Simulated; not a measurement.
# C2SH6, HSE06: a self-consistent calculation at fixed positions

Program: an electronic-structure code (development build), plane waves with its own PAW datasets. The system is an isolated atom, molecule or cluster in a periodic box.

## Input

Lengths are in Å, energies in eV and positions fractional. Keys for the starting density, mixing and convergence are left out.

```yaml
crystal:
  lattice:
    - [12.323429, 0.0, 0.0]
    - [0.0, 13.081187, 0.0]
    - [0.0, 0.0, 12.383553]
  atoms:
    - { symbol: C, position: [0.5263771, 0.567459652, 0.457526385] }
    - { symbol: C, position: [0.461535208, 0.523967986, 0.540866354] }
    - { symbol: S, position: [0.492789762, 0.377595059, 0.544903067] }
    - { symbol: H, position: [0.506481403, 0.544364749, 0.37608523] }
    - { symbol: H, position: [0.622079939, 0.556262436, 0.464023558] }
    - { symbol: H, position: [0.519502817, 0.643971826, 0.45619746] }
    - { symbol: H, position: [0.478125549, 0.554688964, 0.62391477] }
    - { symbol: H, position: [0.377920061, 0.532591155, 0.51840736] }
    - { symbol: H, position: [0.388354971, 0.356028174, 0.509069789] }
kpoints:
  mp_grid: { grid: [1, 1, 1], shift: [0, 0, 0] }
magnetization:
  spin_polarized: false
scf:
  occupations: { method: gaussian, width: 0.0268 }
hamiltonian:
  pseudopotentials: { kind: paw }
  xc: hse06
basis:
  ecutwfc: 420
```

## Result

- Free energy: -1500.5941 eV per cell, -166.7327 eV per atom (its zero depends on the PAW datasets)
- Valence electrons: 20
- k-points at the start of the run: 1
- Spin: not polarised

Electrons near each atom are the smooth valence density's integral over a sphere (radii in Å: C 1.06, S 1.32, H 0.66). The spheres may overlap, only waves up to 11 Å⁻¹ are summed, and the values aren't ionic charges.

| Atom | Electrons |
|---|---|
| C 1 | 4.81 |
| C 2 | 4.54 |
| S 3 | 5.48 |
| H 4 | 0.89 |
| H 5 | 0.77 |
| H 6 | 1.00 |
| H 7 | 0.84 |
| H 8 | 0.90 |
| H 9 | 0.72 |

Long-wave Fourier components of the smooth valence density, as its integral over the cell times exp(-iG·r), in electrons:

| h k l | d, Å | Re | Im |
|---|---|---|---|
| 0 1 0 | 13.081 | -16.4 | -0.82 |
| 0 0 1 | 12.384 | -18.1 | 1.27 |
| 1 0 0 | 12.323 | -18.4 | -1.07 |
| 0 1 1 | 8.993 | 16.5 | -0.13 |
| 0 1 -1 | 8.993 | 13.2 | 1.69 |
| 1 1 0 | 8.970 | 14.2 | 1.60 |
| 1 -1 0 | 8.970 | 16.0 | 0.14 |
| 1 0 1 | 8.735 | 17.5 | -0.19 |
| 1 0 -1 | 8.735 | 15.7 | 2.18 |
| 1 1 1 | 7.264 | -15.1 | -0.53 |
| 1 1 -1 | 7.264 | -10.4 | -2.49 |
| 1 -1 1 | 7.264 | -13.7 | 0.61 |
| 1 -1 -1 | 7.264 | -15.2 | -0.83 |
| 0 2 0 | 6.541 | 8.40 | -0.57 |

This state isn't known to be the ground state.
